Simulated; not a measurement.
# Sm2Ni2Al8, PBE: a self-consistent calculation at fixed positions

Program: an electronic-structure code (development build), plane waves with its own PAW datasets. The cell is disordered. It was generated, and needn't be a real material.

## Input

Lengths are in Å, energies in eV and positions fractional. Keys for the starting density, mixing and convergence are left out.

```yaml
crystal:
  lattice:
    - [6.129397, -0.242589, 0.379536]
    - [0.354361, 5.131583, 1.569221]
    - [0.283266, -0.853761, 6.99258]
  atoms:
    - { symbol: Sm, position: [0.875704, 0.143244, 0.429277] }
    - { symbol: Sm, position: [0.16897, 0.672898, 0.194943] }
    - { symbol: Ni, position: [0.783051, 0.266765, 0.823886] }
    - { symbol: Ni, position: [0.578178, 0.637378, 0.411401] }
    - { symbol: Al, position: [0.31683, 0.905132, 0.600392] }
    - { symbol: Al, position: [0.194695, 0.330292, 0.673679] }
    - { symbol: Al, position: [0.436088, 0.02731, 0.897337] }
    - { symbol: Al, position: [0.7377, 0.916011, 0.109152] }
    - { symbol: Al, position: [0.662113, 0.71831, 0.734717] }
    - { symbol: Al, position: [0.400372, 0.119038, 0.25864] }
    - { symbol: Al, position: [0.093028, 0.217682, 0.029583] }
    - { symbol: Al, position: [0.621727, 0.4846, 0.093317] }
kpoints:
  mp_grid: { grid: [3, 4, 3], shift: [0.0, 0.5, 0.5] }
magnetization:
  spin_polarized: false
scf:
  occupations: { method: fermi_dirac }
  lower_state_search: "off"
hamiltonian:
  pseudopotentials: { kind: paw }
  xc: pbe
basis:
  ecutwfc: 420
```

## Result

- Free energy: -32459.4351 eV per cell, -2704.9529 eV per atom (its zero depends on the PAW datasets)
- Energy extrapolated to zero smearing: -32458.6296 eV per cell
- Valence electrons: 92
- k-points at the start of the run: 18
- Spin: not polarised

Electrons near each atom are the smooth valence density's integral over a sphere (radii in Å: Sm 1.40, Ni 1.38, Al 1.40). The spheres may overlap, only waves up to 11 Å⁻¹ are summed, and the values aren't ionic charges.

| Atom | Electrons |
|---|---|
| Sm 1 | 13.79 |
| Sm 2 | 13.83 |
| Ni 3 | 17.68 |
| Ni 4 | 17.55 |
| Al 5 | 2.30 |
| Al 6 | 2.11 |
| Al 7 | 2.54 |
| Al 8 | 2.44 |
| Al 9 | 2.21 |
| Al 10 | 2.36 |
| Al 11 | 2.41 |
| Al 12 | 2.34 |

Long-wave Fourier components of the smooth valence density, as its integral over the cell times exp(-iG·r), in electrons:

| h k l | d, Å | Re | Im |
|---|---|---|---|
| 0 0 1 | 6.905 | -10.2 | -11.3 |
| 1 0 0 | 6.109 | 0.02 | 20.2 |
| 0 1 0 | 5.291 | -6.76 | -3.97 |
| 1 0 1 | 4.820 | -7.39 | -6.87 |
| 0 1 1 | 4.601 | 24.8 | -1.24 |
| 1 0 -1 | 4.365 | 21.5 | -9.40 |
| 1 1 0 | 4.056 | 30.3 | -14.9 |
| 1 -1 0 | 3.945 | -11.1 | 17.5 |
| 0 1 -1 | 3.888 | -23.4 | -12.0 |
| 1 1 1 | 3.847 | 1.34 | 14.2 |
| 1 -1 -1 | 3.525 | -24.0 | -1.98 |
| 0 0 2 | 3.453 | -4.17 | 23.2 |
| 1 -1 1 | 3.334 | -14.5 | -22.5 |
| 1 1 -1 | 3.228 | -7.87 | 12.4 |

This state isn't known to be the ground state.
